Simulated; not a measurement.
# AlPO4, LC-ωPBE: a self-consistent calculation at fixed positions

Program: an electronic-structure code (development build), plane waves with its own PAW datasets. The cell matches entry 1544552 of the Crystallography Open Database, at 0.972 times its volume per atom.

## Input

Lengths are in Å, energies in eV and positions fractional. Keys for the starting density, mixing and convergence are left out.

```yaml
crystal:
  lattice:
    - [3.802356, 0.0, 0.0]
    - [0.0, 2.482726, 0.0]
    - [0.18139, 0.0, 3.994406]
  atoms:
    - { symbol: Al, position: [0.0, 0.0, 0.0] }
    - { symbol: P, position: [0.5, 0.5, 0.5] }
    - { symbol: O, position: [0.69, 0.0, 0.33] }
    - { symbol: O, position: [0.31, 0.0, 0.67] }
    - { symbol: O, position: [0.774, 0.5, 0.814] }
    - { symbol: O, position: [0.226, 0.5, 0.186] }
kpoints:
  mp_grid: { grid: [3, 5, 3], shift: [0, 0, 0] }
magnetization:
  spin_polarized: false
scf:
  occupations: { method: fermi_dirac, width: 0.0914 }
hamiltonian:
  pseudopotentials: { kind: paw }
  xc: lc_wpbe
basis:
  ecutwfc: 420
```

## Result

The hybrid ran on the mesh above. Its free energy and density were then corrected to a 5×7×5 mesh, by adding the change that a PBE run showed between the two meshes.

- Free energy: -3570.0535 eV per cell, -595.0089 eV per atom (its zero depends on the PAW datasets)
- Valence electrons: 32
- k-points at the start of the run: 15
- Spin: not polarised

Electrons near each atom are the smooth valence density's integral over a sphere (radii in Å: Al 1.40, P 1.39, O 0.95). The spheres may overlap, only waves up to 11 Å⁻¹ are summed, and the values aren't ionic charges.

| Atom | Electrons |
|---|---|
| Al 1 | 7.16 |
| P 2 | 11.21 |
| O 3 | 6.35 |
| O 4 | 6.35 |
| O 5 | 6.19 |
| O 6 | 6.19 |

Long-wave Fourier components of the smooth valence density, as its integral over the cell times exp(-iG·r), in electrons:

| h k l | d, Å | Re | Im |
|---|---|---|---|
| 0 0 1 | 3.994 | -2.17 | 0.00 |
| 1 0 0 | 3.798 | -3.43 | 0.00 |
| 1 0 1 | 2.817 | 2.74 | 0.00 |
| 1 0 -1 | 2.692 | 4.40 | 0.00 |
| 0 1 0 | 2.483 | -0.68 | 0.00 |
| 0 1 1 | 2.109 | -5.44 | 0.00 |
| 0 1 -1 | 2.109 | -5.44 | 0.00 |
| 1 1 0 | 2.078 | -3.03 | 0.00 |
| 1 -1 0 | 2.078 | -3.03 | 0.00 |
| 0 0 2 | 1.997 | -7.35 | 0.00 |
| 2 0 0 | 1.899 | -9.62 | 0.00 |
| 1 1 1 | 1.863 | 10.3 | 0.00 |
| 1 -1 1 | 1.863 | 10.3 | 0.00 |
| 1 1 -1 | 1.825 | -9.19 | 0.00 |

This state isn't known to be the ground state.
